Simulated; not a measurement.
# Y4W2Si4C2, r2SCAN: a self-consistent calculation at fixed positions

Program: an electronic-structure code (development build), plane waves with its own PAW datasets. The cell is a known structure type with other elements put in, then strained and with its atoms displaced. It was generated, and needn't be a real material.

## Input

Lengths are in Å, energies in eV and positions fractional. Keys for the starting density, mixing and convergence are left out.

```yaml
crystal:
  lattice:
    - [6.782323, 0.009482, -0.090038]
    - [0.009482, 6.848734, 0.223224]
    - [-0.054343, 0.134727, 4.196966]
  atoms:
    - { symbol: "Y", position: [0.173105, 0.656594, 0.514017] }
    - { symbol: "Y", position: [0.324242, 0.154311, 0.483123] }
    - { symbol: "Y", position: [0.855483, 0.316058, 0.549406] }
    - { symbol: "Y", position: [0.688955, 0.801841, 0.507391] }
    - { symbol: W, position: [0.024906, 0.966947, 0.968679] }
    - { symbol: W, position: [0.523599, 0.49124, 0.945107] }
    - { symbol: Si, position: [0.649019, 0.137081, 0.99001] }
    - { symbol: Si, position: [0.89399, 0.616428, 0.969937] }
    - { symbol: Si, position: [0.401023, 0.865386, 0.024487] }
    - { symbol: Si, position: [0.078597, 0.36674, 0.965957] }
    - { symbol: C, position: [0.994813, 0.985296, 0.522687] }
    - { symbol: C, position: [0.463082, 0.484803, 0.478944] }
kpoints:
  mp_grid: { grid: [3, 3, 4], shift: [0.0, 0.5, 0.0] }
magnetization:
  spin_polarized: false
scf:
  occupations: { method: fermi_dirac }
  lower_state_search: "off"
hamiltonian:
  pseudopotentials: { kind: paw }
  xc: r2scan
basis:
  ecutwfc: 500
```

## Result

- Free energy: -39297.0072 eV per cell, -3274.7506 eV per atom (its zero depends on the PAW datasets)
- Energy extrapolated to zero smearing: -39296.9708 eV per cell
- Valence electrons: 96
- k-points at the start of the run: 19
- Spin: not polarised

Electrons near each atom are the smooth valence density's integral over a sphere (radii in Å: Y 1.40, W 1.40, Si 1.40, C 1.06). The spheres may overlap, only waves up to 11 Å⁻¹ are summed, and the values aren't ionic charges.

| Atom | Electrons |
|---|---|
| Y 1 | 9.19 |
| Y 2 | 9.02 |
| Y 3 | 9.35 |
| Y 4 | 9.13 |
| W 5 | 12.80 |
| W 6 | 12.61 |
| Si 7 | 3.56 |
| Si 8 | 4.02 |
| Si 9 | 3.59 |
| Si 10 | 3.95 |
| C 11 | 4.01 |
| C 12 | 3.86 |

Long-wave Fourier components of the smooth valence density, as its integral over the cell times exp(-iG·r), in electrons:

| h k l | d, Å | Re | Im |
|---|---|---|---|
| 0 1 0 | 6.838 | -1.25 | 1.95 |
| 1 0 0 | 6.781 | 3.29 | -0.24 |
| 1 1 0 | 4.824 | 15.0 | -1.29 |
| 1 -1 0 | 4.805 | 15.3 | -4.02 |
| 0 0 1 | 4.189 | -7.25 | 8.60 |
| 0 1 1 | 3.680 | 0.98 | -1.94 |
| 1 0 -1 | 3.607 | 1.77 | -0.34 |
| 1 0 1 | 3.523 | -3.22 | 3.55 |
| 0 1 -1 | 3.474 | -0.16 | 3.12 |
| 0 2 0 | 3.419 | 7.45 | 2.32 |
| 2 0 0 | 3.390 | 9.42 | -1.88 |
| 1 -1 -1 | 3.263 | 10.3 | -6.82 |
| 1 1 1 | 3.206 | 14.9 | 4.31 |
| 1 1 -1 | 3.122 | 12.3 | -6.01 |

This state isn't known to be the ground state.
